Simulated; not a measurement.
# Ba2B2O6Mg, PBE: a self-consistent calculation at fixed positions

Program: an electronic-structure code (development build), plane waves with its own PAW datasets. The cell is strained, with displaced atoms. It was generated, and needn't be a real material.

## Input

Lengths are in Å, energies in eV and positions fractional. Keys for the starting density, mixing and convergence are left out.

```yaml
crystal:
  lattice:
    - [2.615717, 4.754727, -0.059621]
    - [-2.767618, 4.842427, 0.065117]
    - [-0.077925, -3.195781, 5.358824]
  atoms:
    - { symbol: Ba, position: [0.217785, 0.235326, 0.668666] }
    - { symbol: Ba, position: [0.744438, 0.744668, 0.292077] }
    - { symbol: B, position: [0.420378, 0.396758, 0.231424] }
    - { symbol: B, position: [0.573312, 0.61711, 0.780926] }
    - { symbol: O, position: [0.261516, 0.714238, 0.231876] }
    - { symbol: O, position: [0.247138, 0.234748, 0.21138] }
    - { symbol: O, position: [0.708884, 0.267539, 0.213812] }
    - { symbol: O, position: [0.731401, 0.270211, 0.779171] }
    - { symbol: O, position: [0.284349, 0.752613, 0.770632] }
    - { symbol: O, position: [0.759738, 0.766209, 0.803442] }
    - { symbol: Mg, position: [0.007933, 0.96799, 0.977402] }
kpoints:
  mp_grid: { grid: [4, 4, 4], shift: [0.5, 0.5, 0.0] }
magnetization:
  spin_polarized: false
scf:
  occupations: { method: fermi_dirac }
  lower_state_search: "off"
hamiltonian:
  pseudopotentials: { kind: paw }
  xc: pbe
basis:
  ecutwfc: 420
```

## Result

- Free energy: -17552.3558 eV per cell, -1595.6687 eV per atom (its zero depends on the PAW datasets)
- Energy extrapolated to zero smearing: -17552.3558 eV per cell
- Valence electrons: 72
- k-points at the start of the run: 32
- Spin: not polarised

Electrons near each atom are the smooth valence density's integral over a sphere (radii in Å: Ba 1.40, B 1.15, O 0.95, Mg 1.40). The spheres may overlap, only waves up to 11 Å⁻¹ are summed, and the values aren't ionic charges.

| Atom | Electrons |
|---|---|
| Ba 1 | 7.40 |
| Ba 2 | 7.44 |
| B 3 | 4.33 |
| B 4 | 4.28 |
| O 5 | 5.78 |
| O 6 | 5.74 |
| O 7 | 5.86 |
| O 8 | 5.69 |
| O 9 | 5.93 |
| O 10 | 5.78 |
| Mg 11 | 10.03 |

Long-wave Fourier components of the smooth valence density, as the integral over the cell of the density times exp(-iG·r), in electrons:

| h k l | d, Å | Re | Im |
|---|---|---|---|
| 0 0 1 | 5.356 | 11.0 | 0.40 |
| 0 1 0 | 4.613 | 4.21 | 1.67 |
| 1 1 -1 | 4.596 | 7.26 | 0.26 |
| 1 0 0 | 4.400 | 2.76 | -0.39 |
| 1 1 0 | 4.119 | 9.05 | -0.19 |
| 1 0 -1 | 4.082 | 8.62 | -0.27 |
| 0 1 -1 | 4.020 | 9.65 | -0.51 |
| 0 1 1 | 3.134 | 2.67 | 4.57 |
| 1 1 -2 | 3.080 | 1.61 | -0.84 |
| 1 0 1 | 2.974 | 2.31 | 3.42 |
| 1 2 -1 | 2.788 | 5.66 | -0.74 |
| 2 1 -1 | 2.711 | 5.59 | 2.40 |
| 1 0 -2 | 2.691 | 18.3 | -1.81 |
| 1 -1 0 | 2.688 | 5.94 | -1.88 |

This state isn't known to be the ground state.
